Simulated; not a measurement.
# Bi2O9SrTa2, LDA: a self-consistent calculation at fixed positions

Program: an electronic-structure code (development build), plane waves with its own PAW datasets. The cell is strained, with displaced atoms. It was generated, and needn't be a real material.

## Input

Lengths are in Å, energies in eV and positions fractional. Keys for the starting density, mixing and convergence are left out.

```yaml
crystal:
  lattice:
    - [-2.01085736, 2.06653808, 12.48147515]
    - [1.92205453, -1.90536401, 12.44243055]
    - [1.98873291, 1.88323956, -12.45630092]
  atoms:
    - { symbol: Bi, position: [0.19871935, 0.20188435, 0.99989169] }
    - { symbol: Bi, position: [0.80018638, 0.79891306, 0.00048021] }
    - { symbol: O, position: [0.49701594, 0.50313804, 0.0002803] }
    - { symbol: O, position: [0.33669728, 0.34695987, 0.98873646] }
    - { symbol: O, position: [0.64985324, 0.65842224, 0.0051222] }
    - { symbol: Sr, position: [0.00670149, 0.98885518, 0.99392376] }
    - { symbol: O, position: [0.75313468, 0.24275448, 0.49658976] }
    - { symbol: O, position: [0.24954966, 0.75512733, 0.50251904] }
    - { symbol: O, position: [0.57547197, 0.07207311, 0.49589905] }
    - { symbol: O, position: [0.06963133, 0.5812093, 0.49930687] }
    - { symbol: O, position: [0.4251347, 0.92963236, 0.50699063] }
    - { symbol: O, position: [0.93249676, 0.42435668, 0.50631654] }
    - { symbol: Ta, position: [0.41398209, 0.41931546, 0.00451634] }
    - { symbol: Ta, position: [0.5846654, 0.58660424, 0.00054753] }
kpoints:
  mp_grid: { grid: [5, 5, 6], shift: [0.5, 0.0, 0.0] }
magnetization:
  spin_polarized: false
scf:
  occupations: { method: fermi_dirac }
  lower_state_search: "off"
hamiltonian:
  pseudopotentials: { kind: paw }
  xc: lda
basis:
  ecutwfc: 420
```

## Result

- Free energy: -51987.6472 eV per cell, -3713.4034 eV per atom (its zero depends on the PAW datasets)
- Energy extrapolated to zero smearing: -51987.6390 eV per cell
- Valence electrons: 120
- k-points at the start of the run: 76
- Spin: not polarised

Electrons near each atom are the smooth valence density's integral over a sphere (radii in Å: Bi 1.40, O 0.95, Sr 1.40, Ta 1.40). The spheres may overlap, only waves up to 11 Å⁻¹ are summed, and the values aren't ionic charges.

| Atom | Electrons |
|---|---|
| Bi 1 | 12.55 |
| Bi 2 | 12.57 |
| O 3 | 5.70 |
| O 4 | 5.86 |
| O 5 | 5.89 |
| Sr 6 | 8.07 |
| O 7 | 5.62 |
| O 8 | 5.62 |
| O 9 | 5.79 |
| O 10 | 5.77 |
| O 11 | 5.78 |
| O 12 | 5.76 |
| Ta 13 | 12.67 |
| Ta 14 | 12.77 |

Long-wave Fourier components of the smooth valence density, as the integral over the cell of the density times exp(-iG·r), in electrons:

| h k l | d, Å | Re | Im |
|---|---|---|---|
| 1 1 -1 | 12.461 | 2.09 | -0.12 |
| 2 2 -2 | 6.231 | 5.13 | -0.34 |
| 3 3 -3 | 4.154 | -21.2 | 0.22 |
| 1 0 0 | 3.908 | -12.6 | -0.68 |
| 0 1 -1 | 3.893 | -14.0 | 0.51 |
| 1 0 -1 | 3.867 | -13.8 | -1.02 |
| 0 1 0 | 3.859 | -12.6 | 0.99 |
| 2 1 -1 | 3.585 | -3.46 | -0.02 |
| 1 2 -2 | 3.549 | -3.81 | -0.10 |
| 2 1 -2 | 3.548 | -4.27 | -0.41 |
| 1 2 -1 | 3.529 | -4.02 | 0.35 |
| 4 4 -4 | 3.115 | -12.3 | -0.30 |
| 3 2 -2 | 3.115 | 27.9 | -0.09 |
| 3 2 -3 | 3.087 | 27.2 | -0.27 |

This state isn't known to be the ground state.
